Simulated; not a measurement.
# MgCl2O2H4, a composed functional: a self-consistent calculation at fixed positions

Program: an electronic-structure code (development build), plane waves with its own PAW datasets. The cell is strained, with displaced atoms. It was generated, and needn't be a real material.

## Input

Lengths are in Å, energies in eV and positions fractional. Keys for the starting density, mixing and convergence are left out.

```yaml
crystal:
  lattice:
    - [3.667182, 4.403298, 0.010867]
    - [3.595772, -4.341585, 0.129937]
    - [0.489904, 0.054941, -3.615337]
  atoms:
    - { symbol: Mg, position: [0.00886, 0.001909, 0.992399] }
    - { symbol: Cl, position: [0.221056, 0.224645, 0.439289] }
    - { symbol: Cl, position: [0.741455, 0.766826, 0.567029] }
    - { symbol: O, position: [0.212519, 0.782676, 0.028589] }
    - { symbol: O, position: [0.760283, 0.241637, 0.989878] }
    - { symbol: H, position: [0.399696, 0.786632, 0.860699] }
    - { symbol: H, position: [0.220323, 0.636772, 0.132066] }
    - { symbol: H, position: [0.616197, 0.244565, 0.161899] }
    - { symbol: H, position: [0.770851, 0.391153, 0.82787] }
kpoints:
  mp_grid: { grid: [3, 3, 5], shift: [0.5, 0.0, 0.0] }
magnetization:
  spin_polarized: false
scf:
  occupations: { method: fermi_dirac, width: 0.0205 }
  lower_state_search: "off"
hamiltonian:
  pseudopotentials: { kind: paw }
  xc: { exchange: r2scan, correlation: pbe }
basis:
  ecutwfc: 500
```

## Result

- Free energy: -5301.8597 eV per cell, -589.0955 eV per atom (its zero depends on the PAW datasets)
- Energy extrapolated to zero smearing: -5301.8597 eV per cell
- Valence electrons: 40
- k-points at the start of the run: 23
- Spin: not polarised

Electrons near each atom are the smooth valence density's integral over a sphere (radii in Å: Mg 1.40, Cl 1.28, O 0.95, H 0.66). The spheres may overlap, only waves up to 11 Å⁻¹ are summed, and the values aren't ionic charges.

| Atom | Electrons |
|---|---|
| Mg 1 | 9.46 |
| Cl 2 | 6.34 |
| Cl 3 | 6.29 |
| O 4 | 6.02 |
| O 5 | 6.01 |
| H 6 | 0.64 |
| H 7 | 1.25 |
| H 8 | 0.98 |
| H 9 | 0.98 |

Long-wave Fourier components of the smooth valence density, as its integral over the cell times exp(-iG·r), in electrons:

| h k l | d, Å | Re | Im |
|---|---|---|---|
| 1 0 0 | 5.601 | 10.1 | -0.18 |
| 0 1 0 | 5.529 | 10.7 | -0.12 |
| 1 -1 0 | 4.371 | 6.11 | -1.26 |
| 0 0 1 | 3.623 | 10.6 | -0.01 |
| 1 1 0 | 3.608 | 10.2 | -1.83 |
| 1 0 1 | 3.202 | 3.35 | -0.48 |
| 0 1 1 | 3.133 | 5.03 | 0.05 |
| 0 1 -1 | 2.937 | 8.78 | -0.17 |
| 1 0 -1 | 2.904 | 11.5 | -0.12 |
| 1 -1 1 | 2.828 | -8.75 | -1.30 |
| 2 0 0 | 2.800 | -8.24 | -3.79 |
| 0 2 0 | 2.765 | -8.25 | 0.93 |
| 1 -1 -1 | 2.752 | -7.22 | -2.98 |
| 1 1 1 | 2.717 | 21.7 | -0.04 |

This state isn't known to be the ground state.
